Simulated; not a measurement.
# BaThO3, PBEsol: a self-consistent calculation at fixed positions

Program: an electronic-structure code (development build), plane waves with its own PAW datasets. The cell is strained, with displaced atoms. It was generated, and needn't be a real material.

## Input

Lengths are in Å, energies in eV and positions fractional. Keys for the starting density, mixing and convergence are left out.

```yaml
crystal:
  lattice:
    - [4.523027, -0.004624, 0.014382]
    - [-0.004624, 4.487684, 0.056508]
    - [0.014382, 0.056508, 4.635881]
  atoms:
    - { symbol: Ba, position: [0.993615, 0.995057, 0.999748] }
    - { symbol: Th, position: [0.498294, 0.497418, 0.507184] }
    - { symbol: O, position: [0.504338, 0.494991, 0.988139] }
    - { symbol: O, position: [0.005579, 0.504305, 0.507994] }
    - { symbol: O, position: [0.494879, 0.00234, 0.505218] }
kpoints:
  mp_grid: { grid: [4, 4, 4], shift: [0.5, 0.5, 0.0] }
magnetization:
  spin_polarized: false
scf:
  occupations: { method: fermi_dirac }
  lower_state_search: "off"
hamiltonian:
  pseudopotentials: { kind: paw }
  xc: pbesol
basis:
  ecutwfc: 420
```

## Result

- Free energy: -20609.9934 eV per cell, -4121.9987 eV per atom (its zero depends on the PAW datasets)
- Energy extrapolated to zero smearing: -20609.9934 eV per cell
- Valence electrons: 40
- k-points at the start of the run: 32
- Spin: not polarised

Electrons near each atom are the smooth valence density's integral over a sphere (radii in Å: Ba 1.40, Th 1.40, O 0.95). The spheres may overlap, only waves up to 11 Å⁻¹ are summed, and the values aren't ionic charges.

| Atom | Electrons |
|---|---|
| Ba 1 | 7.28 |
| Th 2 | 8.92 |
| O 3 | 5.64 |
| O 4 | 5.67 |
| O 5 | 5.68 |

Long-wave Fourier components of the smooth valence density, as its integral over the cell times exp(-iG·r), in electrons:

| h k l | d, Å | Re | Im |
|---|---|---|---|
| 0 0 1 | 4.635 | -6.73 | 1.21 |
| 1 0 0 | 4.523 | -6.67 | -0.06 |
| 0 1 0 | 4.487 | -6.65 | -0.04 |
| 0 1 1 | 3.264 | 3.75 | -0.66 |
| 1 0 1 | 3.247 | 3.70 | 0.19 |
| 1 0 -1 | 3.227 | 3.62 | 1.13 |
| 1 -1 0 | 3.189 | 3.48 | -0.46 |
| 0 1 -1 | 3.184 | 3.47 | 0.61 |
| 1 1 0 | 3.182 | 3.46 | 0.62 |
| 1 1 1 | 2.651 | 12.0 | 0.04 |
| 1 -1 -1 | 2.643 | 12.0 | -0.14 |
| 1 -1 1 | 2.611 | 11.9 | 0.06 |
| 1 1 -1 | 2.597 | 11.8 | -0.16 |
| 0 0 2 | 2.317 | 14.7 | -0.22 |

This state isn't known to be the ground state.
